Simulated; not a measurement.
# O3VSm, r2SCAN: a self-consistent calculation at fixed positions

Program: an electronic-structure code (development build), plane waves with its own PAW datasets. The cell matches entry 4124860 of the Crystallography Open Database, at 1.038 times its volume per atom.

## Input

Lengths are in Å, energies in eV and positions fractional. Keys for the starting density, mixing and convergence are left out.

```yaml
crystal:
  lattice:
    - [3.938613, 0.0, 0.0]
    - [0.0, 3.938613, 0.0]
    - [0.0, 0.0, 3.938613]
  atoms:
    - { symbol: O, position: [0.5, 0.5, 0.0] }
    - { symbol: O, position: [0.0, 0.5, 0.5] }
    - { symbol: O, position: [0.5, 0.0, 0.5] }
    - { symbol: V, position: [0.5, 0.5, 0.5] }
    - { symbol: Sm, position: [0.0, 0.0, 0.0] }
kpoints:
  mp_grid: { grid: [5, 5, 5], shift: [0.0, 0.0, 0.0] }
magnetization:
  spin_polarized: false
scf:
  occupations: { method: fermi_dirac }
  lower_state_search: standard
hamiltonian:
  pseudopotentials: { kind: paw }
  xc: r2scan
basis:
  ecutwfc: 500
```

## Result

- Free energy: -12883.3914 eV per cell, -2576.6783 eV per atom (its zero depends on the PAW datasets)
- Energy extrapolated to zero smearing: -12883.2874 eV per cell
- Valence electrons: 47
- k-points at the start of the run: 63 (the crystal's symmetry wasn't imposed)
- Spin: not polarised

Electrons near each atom are the smooth valence density's integral over a sphere (radii in Å: O 0.95, V 1.40, Sm 1.40). The spheres may overlap, only waves up to 11 Å⁻¹ are summed, and the values aren't ionic charges.

| Atom | Electrons |
|---|---|
| O 1 | 5.73 |
| O 2 | 5.73 |
| O 3 | 5.73 |
| V 4 | 13.09 |
| Sm 5 | 13.55 |

Long-wave Fourier components of the smooth valence density, as the integral over the cell of the density times exp(-iG·r), in electrons:

| h k l | d, Å | Re | Im |
|---|---|---|---|
| 0 0 1 | 3.939 | -4.04 | 0.00 |
| 0 1 0 | 3.939 | -4.04 | 0.00 |
| 1 0 0 | 3.939 | -4.04 | 0.00 |
| 0 1 1 | 2.785 | 11.5 | 0.00 |
| 0 1 -1 | 2.785 | 11.5 | 0.00 |
| 1 0 1 | 2.785 | 11.5 | 0.00 |
| 1 0 -1 | 2.785 | 11.5 | 0.00 |
| 1 1 0 | 2.785 | 11.5 | 0.00 |
| 1 -1 0 | 2.785 | 11.5 | 0.00 |
| 1 1 1 | 2.274 | 10.5 | 0.00 |
| 1 1 -1 | 2.274 | 10.5 | 0.00 |
| 1 -1 1 | 2.274 | 10.5 | 0.00 |
| 1 -1 -1 | 2.274 | 10.5 | 0.00 |
| 0 0 2 | 1.969 | 19.4 | 0.00 |

This state isn't known to be the ground state. Spin polarisation was switched off, and a magnetic state may lie much lower.
